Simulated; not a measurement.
# SbCoCa3, PBEsol: a self-consistent calculation at fixed positions

Program: an electronic-structure code (development build), plane waves with its own PAW datasets. The cell is a known structure type with other elements put in, at an estimated volume. It was generated, and needn't be a real material.

## Input

Lengths are in Å, energies in eV and positions fractional. Keys for the starting density, mixing and convergence are left out.

```yaml
crystal:
  lattice:
    - [4.982789, 0.0, 0.0]
    - [0.0, 4.982789, 0.0]
    - [0.0, 0.0, 4.982789]
  atoms:
    - { symbol: Sb, position: [0.5, 0.5, 0.5] }
    - { symbol: Co, position: [0.0, 0.0, 0.0] }
    - { symbol: Ca, position: [0.0, 0.5, 0.5] }
    - { symbol: Ca, position: [0.5, 0.0, 0.5] }
    - { symbol: Ca, position: [0.5, 0.5, 0.0] }
kpoints:
  mp_grid: { grid: [4, 4, 4], shift: [0.5, 0.5, 0.5] }
magnetization:
  spin_polarized: false
scf:
  occupations: { method: cold, width: 0.0109 }
  lower_state_search: "off"
hamiltonian:
  pseudopotentials: { kind: paw }
  xc: pbesol
basis:
  ecutwfc: 420
```

## Result

- Free energy: -16875.7742 eV per cell, -3375.1548 eV per atom (its zero depends on the PAW datasets)
- Energy extrapolated to zero smearing: -16875.7742 eV per cell
- Valence electrons: 62
- k-points at the start of the run: 4
- Spin: not polarised

Electrons near each atom are the smooth valence density's integral over a sphere (radii in Å: Sb 1.40, Co 1.39, Ca 1.40). The spheres may overlap, only waves up to 11 Å⁻¹ are summed, and the values aren't ionic charges.

| Atom | Electrons |
|---|---|
| Sb 1 | 14.08 |
| Co 2 | 16.06 |
| Ca 3 | 8.87 |
| Ca 4 | 8.87 |
| Ca 5 | 8.87 |

Long-wave Fourier components of the smooth valence density, as its integral over the cell times exp(-iG·r), in electrons:

| h k l | d, Å | Re | Im |
|---|---|---|---|
| 0 0 1 | 4.983 | -4.88 | 0.00 |
| 0 1 0 | 4.983 | -4.88 | 0.00 |
| 1 0 0 | 4.983 | -4.88 | 0.00 |
| 0 1 1 | 3.523 | 17.5 | 0.00 |
| 0 1 -1 | 3.523 | 17.5 | 0.00 |
| 1 0 1 | 3.523 | 17.5 | 0.00 |
| 1 0 -1 | 3.523 | 17.5 | 0.00 |
| 1 1 0 | 3.523 | 17.5 | 0.00 |
| 1 -1 0 | 3.523 | 17.5 | 0.00 |
| 1 1 1 | 2.877 | 19.9 | 0.00 |
| 1 1 -1 | 2.877 | 19.9 | 0.00 |
| 1 -1 1 | 2.877 | 19.9 | 0.00 |
| 1 -1 -1 | 2.877 | 19.9 | 0.00 |
| 0 0 2 | 2.491 | 33.0 | 0.00 |

This state isn't known to be the ground state.
